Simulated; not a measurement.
# Sm3YN4, PBE: a self-consistent calculation at fixed positions

Program: an electronic-structure code (development build), plane waves with its own PAW datasets. The cell is a crystal's, with a point defect. It was generated, and needn't be a real material.

## Input

Lengths are in Å, energies in eV and positions fractional. Keys for the starting density, mixing and convergence are left out.

```yaml
crystal:
  lattice:
    - [-5.086957, -0.034384, 0.000556]
    - [-0.000556, -0.03171, 5.291909]
    - [2.577584, 5.095646, 2.613966]
  atoms:
    - { symbol: Sm, position: [0.013982, 0.971538, 0.037882] }
    - { symbol: Sm, position: [0.512025, 0.485284, 0.995738] }
    - { symbol: "Y", position: [0.746031, 0.776099, 0.469656] }
    - { symbol: Sm, position: [0.266717, 0.255174, 0.517612] }
    - { symbol: "N", position: [0.761019, 0.251884, 0.502868] }
    - { symbol: "N", position: [0.28883, 0.709004, 0.541066] }
    - { symbol: "N", position: [0.006376, 0.504064, 0.013982] }
    - { symbol: "N", position: [0.508145, 0.980528, 0.010847] }
kpoints:
  mp_grid: { grid: [4, 4, 4], shift: [0.0, 0.5, 0.5] }
magnetization:
  spin_polarized: false
scf:
  occupations: { method: fermi_dirac }
  lower_state_search: "off"
hamiltonian:
  pseudopotentials: { kind: paw }
  xc: pbe
basis:
  ecutwfc: 420
```

## Result

- Free energy: -30115.4969 eV per cell, -3764.4371 eV per atom (its zero depends on the PAW datasets)
- Energy extrapolated to zero smearing: -30114.3929 eV per cell
- Valence electrons: 79
- k-points at the start of the run: 32
- Spin: not polarised

Electrons near each atom are the smooth valence density's integral over a sphere (radii in Å: Sm 1.40, Y 1.40, N 1.02). The spheres may overlap, only waves up to 11 Å⁻¹ are summed, and the values aren't ionic charges.

| Atom | Electrons |
|---|---|
| Sm 1 | 13.69 |
| Sm 2 | 13.74 |
| Y 3 | 8.87 |
| Sm 4 | 13.71 |
| N 5 | 4.65 |
| N 6 | 4.74 |
| N 7 | 4.65 |
| N 8 | 4.74 |

Long-wave Fourier components of the smooth valence density, as its integral over the cell times exp(-iG·r), in electrons:

| h k l | d, Å | Re | Im |
|---|---|---|---|
| 0 0 1 | 5.094 | 4.36 | -2.25 |
| 0 1 0 | 4.720 | -0.52 | -2.83 |
| 0 1 1 | 4.673 | 2.12 | 2.77 |
| 1 0 -1 | 4.576 | -1.70 | 7.45 |
| 1 0 0 | 4.527 | -2.20 | -4.10 |
| 1 1 0 | 3.667 | 3.97 | 3.12 |
| 1 -1 -1 | 3.667 | 3.56 | -3.69 |
| 1 1 -1 | 3.002 | 16.7 | -0.51 |
| 1 -1 -2 | 2.978 | 16.6 | -0.23 |
| 1 -1 0 | 2.974 | 17.1 | -0.81 |
| 1 1 1 | 2.951 | 16.8 | -1.01 |
| 0 1 -1 | 2.874 | -1.44 | 7.25 |
| 0 1 2 | 2.842 | -2.58 | -6.20 |
| 1 0 -2 | 2.842 | 3.11 | 0.92 |

This state isn't known to be the ground state.
